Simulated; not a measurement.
# RbCd4P3, a composed functional: a self-consistent calculation at fixed positions

Program: an electronic-structure code (development build), plane waves with its own PAW datasets. The cell is a known structure type with other elements put in, then strained and with its atoms displaced. It was generated, and needn't be a real material.

## Input

Lengths are in Å, energies in eV and positions fractional. Keys for the starting density, mixing and convergence are left out.

```yaml
crystal:
  lattice:
    - [4.407933, -0.002114, 0.00864]
    - [-0.002114, 4.392246, -0.000845]
    - [0.021431, -0.002097, 10.890376]
  atoms:
    - { symbol: Rb, position: [0.998076, 0.948097, 0.513887] }
    - { symbol: Cd, position: [0.050846, 0.603082, 0.152027] }
    - { symbol: Cd, position: [0.511147, 0.001939, 0.159186] }
    - { symbol: Cd, position: [0.9962, 0.456088, 0.845794] }
    - { symbol: Cd, position: [0.517195, 0.966929, 0.843833] }
    - { symbol: P, position: [0.432804, 0.506513, 0.325486] }
    - { symbol: P, position: [0.505226, 0.540623, 0.71987] }
    - { symbol: P, position: [0.027972, 0.037498, 0.00307] }
kpoints:
  mp_grid: { grid: [4, 4, 2], shift: [0.5, 0.5, 0.0] }
magnetization:
  spin_polarized: false
scf:
  occupations: { method: gaussian, width: 0.0293 }
  lower_state_search: "off"
hamiltonian:
  pseudopotentials: { kind: paw }
  xc: { exchange: b88, correlation: none }
basis:
  ecutwfc: 420
```

## Result

- Free energy: -38271.8928 eV per cell, -4783.9866 eV per atom (its zero depends on the PAW datasets)
- Energy extrapolated to zero smearing: -38271.8928 eV per cell
- Valence electrons: 104
- k-points at the start of the run: 16
- Spin: not polarised

Electrons near each atom are the smooth valence density's integral over a sphere (radii in Å: Rb 1.40, Cd 1.40, P 1.39). The spheres may overlap, only waves up to 11 Å⁻¹ are summed, and the values aren't ionic charges.

| Atom | Electrons |
|---|---|
| Rb 1 | 7.44 |
| Cd 2 | 18.81 |
| Cd 3 | 18.72 |
| Cd 4 | 18.82 |
| Cd 5 | 18.87 |
| P 6 | 4.23 |
| P 7 | 4.55 |
| P 8 | 4.56 |

Long-wave Fourier components of the smooth valence density, as its integral over the cell times exp(-iG·r), in electrons:

| h k l | d, Å | Re | Im |
|---|---|---|---|
| 0 0 1 | 10.890 | 36.5 | 0.96 |
| 0 0 2 | 5.445 | -21.3 | 0.51 |
| 1 0 0 | 4.408 | 2.18 | -3.53 |
| 0 1 0 | 4.392 | 5.89 | 10.7 |
| 1 0 1 | 4.091 | -6.58 | -0.27 |
| 1 0 -1 | 4.080 | 5.54 | -2.05 |
| 0 1 -1 | 4.074 | -6.91 | 4.55 |
| 0 1 1 | 4.073 | 8.38 | -0.43 |
| 0 0 3 | 3.630 | -57.0 | -0.31 |
| 1 0 2 | 3.433 | 7.93 | -0.87 |
| 1 0 -2 | 3.420 | 16.6 | 1.85 |
| 0 1 -2 | 3.419 | -1.75 | 1.93 |
| 0 1 2 | 3.418 | 17.1 | -6.30 |
| 1 -1 0 | 3.113 | -43.4 | 4.16 |

This state isn't known to be the ground state.
